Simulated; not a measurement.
# NaBeH3, r2SCAN: a self-consistent calculation at fixed positions

Program: an electronic-structure code (development build), plane waves with its own PAW datasets. The cell is strained, with displaced atoms. It was generated, and needn't be a real material.

## Input

Lengths are in Å, energies in eV and positions fractional. Keys for the starting density, mixing and convergence are left out.

```yaml
crystal:
  lattice:
    - [3.249116, 0.049684, -0.037667]
    - [0.049684, 3.321906, -0.044789]
    - [-0.037667, -0.044789, 3.267066]
  atoms:
    - { symbol: Na, position: [0.484815, 0.49029, 0.473215] }
    - { symbol: Be, position: [0.998011, 0.002266, 0.966884] }
    - { symbol: H, position: [0.99432, 0.024655, 0.498548] }
    - { symbol: H, position: [0.452118, 0.995525, 0.002048] }
    - { symbol: H, position: [0.031192, 0.514028, 0.993946] }
kpoints:
  mp_grid: { grid: [6, 5, 6], shift: [0.0, 0.5, 0.0] }
magnetization:
  spin_polarized: false
scf:
  occupations: { method: fermi_dirac }
  lower_state_search: "off"
hamiltonian:
  pseudopotentials: { kind: paw }
  xc: r2scan
basis:
  ecutwfc: 500
```

## Result

- Free energy: -1630.2127 eV per cell, -326.0425 eV per atom (its zero depends on the PAW datasets)
- Energy extrapolated to zero smearing: -1630.2127 eV per cell
- Valence electrons: 14
- k-points at the start of the run: 92
- Spin: not polarised

Electrons near each atom are the smooth valence density's integral over a sphere (radii in Å: Na 1.40, Be 1.31, H 0.66). The spheres may overlap, only waves up to 11 Å⁻¹ are summed, and the values aren't ionic charges.

| Atom | Electrons |
|---|---|
| Na 1 | 8.48 |
| Be 2 | 2.24 |
| H 3 | 0.73 |
| H 4 | 0.74 |
| H 5 | 0.72 |

Long-wave Fourier components of the smooth valence density, as its integral over the cell times exp(-iG·r), in electrons:

| h k l | d, Å | Re | Im |
|---|---|---|---|
| 0 1 0 | 3.320 | -5.44 | -0.46 |
| 0 0 1 | 3.265 | -5.36 | -0.98 |
| 1 0 0 | 3.247 | -5.38 | -1.04 |
| 0 1 -1 | 2.360 | 5.46 | -0.49 |
| 1 1 0 | 2.357 | 5.47 | 0.80 |
| 1 0 -1 | 2.329 | 5.43 | -0.89 |
| 0 1 1 | 2.298 | 5.25 | 1.54 |
| 1 -1 0 | 2.288 | 5.39 | 0.17 |
| 1 0 1 | 2.277 | 5.16 | 1.25 |
| 1 1 -1 | 1.944 | -6.62 | 0.05 |
| 1 1 1 | 1.880 | -6.16 | -1.62 |
| 1 -1 1 | 1.876 | -6.32 | -1.23 |
| 1 -1 -1 | 1.871 | -6.35 | 0.46 |
| 0 2 0 | 1.660 | 5.52 | 0.39 |

This state isn't known to be the ground state.
